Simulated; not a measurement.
# Se8SnMn5I, r2SCAN: a self-consistent calculation at fixed positions

Program: an electronic-structure code (development build), plane waves with its own PAW datasets. The cell is a crystal's, with a point defect. It was generated, and needn't be a real material.

## Input

Lengths are in Å, energies in eV and positions fractional. Keys for the starting density, mixing and convergence are left out.

```yaml
crystal:
  lattice:
    - [7.140004, -0.015123, 0.037933]
    - [0.022267, 6.927277, -0.035997]
    - [0.075243, -0.000188, 6.868399]
  atoms:
    - { symbol: Se, position: [0.385571, 0.132863, 0.748856] }
    - { symbol: Se, position: [0.736376, 0.386495, 0.121139] }
    - { symbol: Se, position: [0.121154, 0.738201, 0.376829] }
    - { symbol: Se, position: [0.612359, 0.87263, 0.257382] }
    - { symbol: Se, position: [0.246685, 0.618971, 0.877069] }
    - { symbol: Se, position: [0.869437, 0.244672, 0.602954] }
    - { symbol: Se, position: [0.229966, 0.23383, 0.23206] }
    - { symbol: Se, position: [0.761718, 0.757889, 0.77341] }
    - { symbol: Sn, position: [0.999119, 0.993301, 0.997626] }
    - { symbol: Mn, position: [0.23388, 0.420296, 0.557644] }
    - { symbol: Mn, position: [0.567426, 0.221044, 0.431411] }
    - { symbol: Mn, position: [0.427435, 0.557623, 0.227381] }
    - { symbol: Mn, position: [0.771338, 0.580711, 0.450121] }
    - { symbol: I, position: [0.433944, 0.770491, 0.578297] }
    - { symbol: Mn, position: [0.582615, 0.428261, 0.774088] }
kpoints:
  mp_grid: { grid: [3, 3, 3], shift: [0.5, 0.5, 0.5] }
magnetization:
  spin_polarized: false
scf:
  occupations: { method: methfessel_paxton, width: 0.0419 }
  lower_state_search: "off"
hamiltonian:
  pseudopotentials: { kind: paw }
  xc: r2scan
total_charge: 1
basis:
  ecutwfc: 500
```

## Result

- Free energy: -76913.6981 eV per cell, -5127.5799 eV per atom (its zero depends on the PAW datasets)
- Energy extrapolated to zero smearing: -76913.6973 eV per cell
- Valence electrons: 233
- k-points at the start of the run: 14
- Spin: not polarised

Electrons near each atom are the smooth valence density's integral over a sphere (radii in Å: Se 1.40, Sn 1.40, Mn 1.40, I 1.40). The spheres may overlap, only waves up to 11 Å⁻¹ are summed, and the values aren't ionic charges.

| Atom | Electrons |
|---|---|
| Se 1 | 14.98 |
| Se 2 | 14.90 |
| Se 3 | 14.95 |
| Se 4 | 14.97 |
| Se 5 | 14.95 |
| Se 6 | 14.90 |
| Se 7 | 14.88 |
| Se 8 | 14.99 |
| Sn 9 | 11.85 |
| Mn 10 | 14.22 |
| Mn 11 | 14.20 |
| Mn 12 | 14.20 |
| Mn 13 | 14.21 |
| I 14 | 15.05 |
| Mn 15 | 14.24 |

Long-wave Fourier components of the smooth valence density, as its integral over the cell times exp(-iG·r), in electrons:

| h k l | d, Å | Re | Im |
|---|---|---|---|
| 1 0 0 | 7.139 | -35.0 | 0.92 |
| 0 1 0 | 6.927 | -33.1 | 0.75 |
| 0 0 1 | 6.868 | -33.5 | 0.76 |
| 1 0 1 | 4.990 | 10.6 | -2.35 |
| 1 1 0 | 4.974 | 12.2 | 1.84 |
| 1 -1 0 | 4.969 | 11.3 | -1.58 |
| 1 0 -1 | 4.910 | 13.5 | 0.39 |
| 0 1 -1 | 4.890 | 9.95 | 1.17 |
| 0 1 1 | 4.864 | 11.0 | 1.25 |
| 1 -1 1 | 4.055 | 23.9 | -3.48 |
| 1 1 1 | 4.043 | 15.3 | 0.11 |
| 1 1 -1 | 4.014 | 19.4 | 0.14 |
| 1 -1 -1 | 3.997 | 17.3 | -2.61 |
| 2 0 0 | 3.570 | -29.1 | -3.85 |

This state isn't known to be the ground state.
